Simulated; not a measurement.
# VF6Cs2Tl, r2SCAN +U: a self-consistent calculation at fixed positions

Program: an electronic-structure code (development build), plane waves with its own PAW datasets. The cell is a slab in vacuum. It was generated, and needn't be a real material.

## Input

Lengths are in Å, energies in eV and positions fractional. Keys for the starting density, mixing and convergence are left out.

```yaml
crystal:
  lattice:
    - [6.666717, 0.0, 0.0]
    - [0.157361, 6.693184, 0.0]
    - [0.0, 0.0, 13.831517]
  atoms:
    - { symbol: V, position: [0.632871, 0.382484, 0.260287] }
    - { symbol: F, position: [0.133577, 0.85908, 0.05506] }
    - { symbol: F, position: [0.82173, 0.582072, 0.252893] }
    - { symbol: F, position: [0.601464, 0.355856, 0.13113] }
    - { symbol: F, position: [0.429709, 0.147988, 0.236707] }
    - { symbol: F, position: [0.361849, 0.546754, 0.26123] }
    - { symbol: F, position: [0.778285, 0.176635, 0.256426] }
    - { symbol: Cs, position: [0.120134, 0.387418, 0.090507] }
    - { symbol: Cs, position: [0.634862, 0.881892, 0.099829] }
    - { symbol: Tl, position: [0.108404, 0.89748, 0.247323] }
kpoints:
  mp_grid: { grid: [3, 3, 1], shift: [0.0, 0.5, 0.0] }
magnetization:
  spin_polarized: true
scf:
  occupations: { method: fermi_dirac }
hamiltonian:
  pseudopotentials: { kind: paw }
  xc: r2scan
  hubbard:
    projectors: all-electron-ortho-atomic
    sites: [{ species: V, l: d, u_eff: 4.03 }]
basis:
  ecutwfc: 500
```

## Result

- Free energy: -30612.5372 eV per cell, -3061.2537 eV per atom (its zero depends on the PAW datasets)
- Energy extrapolated to zero smearing: -30612.5372 eV per cell
- Valence electrons: 86
- k-points at the start of the run: 5
- Spin: collinear
- Total spin moment of the cell: about 2.0 μB

Electrons near each atom are the smooth valence density's integral over a sphere (radii in Å: V 1.40, F 0.96, Cs 1.40, Tl 1.40). The spheres may overlap, only waves up to 11 Å⁻¹ are summed, and the values aren't ionic charges. The spin moments are the program's own, from other spheres that don't overlap.

| Atom | Electrons | Spin moment, μB |
|---|---|---|
| V 1 | 13.45 | 1.33 |
| F 2 | 6.65 | 0.00 |
| F 3 | 6.76 | 0.00 |
| F 4 | 6.79 | 0.02 |
| F 5 | 6.72 | -0.01 |
| F 6 | 6.70 | 0.00 |
| F 7 | 6.86 | 0.01 |
| Cs 8 | 6.67 | 0.00 |
| Cs 9 | 6.67 | 0.00 |
| Tl 10 | 11.10 | 0.00 |

Eigenvalues of the Hubbard occupation matrices (spin up; spin down):

- V 1 3d: 0.13 0.16 0.23 0.99 0.99; 0.06 0.08 0.10 0.15 0.19

Long-wave Fourier components of the smooth valence density, as its integral over the cell times exp(-iG·r), in electrons:

| h k l | d, Å | Re | Im |
|---|---|---|---|
| 0 0 1 | 13.832 | 24.3 | -70.0 |
| 0 0 2 | 6.916 | -39.8 | -22.7 |
| 0 1 0 | 6.693 | -4.79 | -6.94 |
| 1 0 0 | 6.665 | -5.83 | 5.27 |
| 0 1 1 | 6.025 | -6.52 | 7.88 |
| 0 1 -1 | 6.025 | 11.3 | -4.76 |
| 1 0 1 | 6.004 | 9.10 | 5.13 |
| 1 0 -1 | 6.004 | -6.23 | -10.6 |
| 0 1 2 | 4.810 | 6.57 | 9.61 |
| 0 1 -2 | 4.810 | 9.32 | 12.3 |
| 1 0 2 | 4.799 | 9.46 | -8.57 |
| 1 0 -2 | 4.799 | 10.0 | -12.1 |
| 1 1 0 | 4.779 | 22.3 | 6.34 |
| 1 -1 0 | 4.668 | -2.43 | -24.7 |

This state isn't known to be the ground state.
